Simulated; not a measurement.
# I6Au2, a composed functional: a self-consistent calculation at fixed positions

Program: an electronic-structure code (development build), plane waves with its own PAW datasets. The cell is a known structure type with other elements put in, at an estimated volume. It was generated, and needn't be a real material.

## Input

Lengths are in Å, energies in eV and positions fractional. Keys for the starting density, mixing and convergence are left out.

```yaml
crystal:
  lattice:
    - [6.784055, 0.0, 0.0]
    - [0.0, 6.784055, 0.0]
    - [0.0, 0.0, 6.784055]
  atoms:
    - { symbol: I, position: [0.25, 0.0, 0.5] }
    - { symbol: I, position: [0.5, 0.75, 0.0] }
    - { symbol: I, position: [0.75, 0.0, 0.5] }
    - { symbol: I, position: [0.5, 0.25, 0.0] }
    - { symbol: I, position: [0.0, 0.5, 0.75] }
    - { symbol: I, position: [0.0, 0.5, 0.25] }
    - { symbol: Au, position: [0.0, 0.0, 0.0] }
    - { symbol: Au, position: [0.5, 0.5, 0.5] }
kpoints:
  mp_grid: { grid: [2, 2, 2], shift: [0, 0, 0] }
magnetization:
  spin_polarized: false
scf:
  occupations: { method: fermi_dirac, width: 0.0155 }
hamiltonian:
  pseudopotentials: { kind: paw }
  xc:
    exchange: pbe
    correlation: pbe
    exx: { coeff: 0.261, omega: 0.211 }
basis:
  ecutwfc: 420
```

## Result

The hybrid ran on the mesh above. Its free energy and density were then corrected to a 3×3×3 mesh, by adding the change that a PBE run showed between the two meshes.

- Free energy: -71405.7677 eV per cell, -8925.7210 eV per atom (its zero depends on the PAW datasets)
- Valence electrons: 140
- k-points at the start of the run: 4
- Spin: not polarised

Electrons near each atom are the smooth valence density's integral over a sphere (radii in Å: I 1.40, Au 1.40). The spheres may overlap, only waves up to 11 Å⁻¹ are summed, and the values aren't ionic charges.

| Atom | Electrons |
|---|---|
| I 1 | 14.92 |
| I 2 | 14.92 |
| I 3 | 14.92 |
| I 4 | 14.92 |
| I 5 | 14.92 |
| I 6 | 14.92 |
| Au 7 | 17.40 |
| Au 8 | 17.40 |

Long-wave Fourier components of the smooth valence density, as its integral over the cell times exp(-iG·r), in electrons:

| h k l | d, Å | Re | Im |
|---|---|---|---|
| 0 1 1 | 4.797 | 3.84 | 0.00 |
| 0 1 -1 | 4.797 | 3.84 | 0.00 |
| 1 0 1 | 4.797 | 3.84 | 0.00 |
| 1 0 -1 | 4.797 | 3.84 | 0.00 |
| 1 1 0 | 4.797 | 3.84 | 0.00 |
| 1 -1 0 | 4.797 | 3.84 | 0.00 |
| 0 0 2 | 3.392 | 47.4 | 0.00 |
| 0 2 0 | 3.392 | 47.4 | 0.00 |
| 2 0 0 | 3.392 | 47.4 | 0.00 |
| 0 1 2 | 3.034 | 40.7 | 0.00 |
| 0 1 -2 | 3.034 | 40.7 | 0.00 |
| 0 2 1 | 3.034 | -40.7 | 0.00 |
| 0 2 -1 | 3.034 | -40.7 | 0.00 |
| 1 0 2 | 3.034 | -40.7 | 0.00 |

This state isn't known to be the ground state.
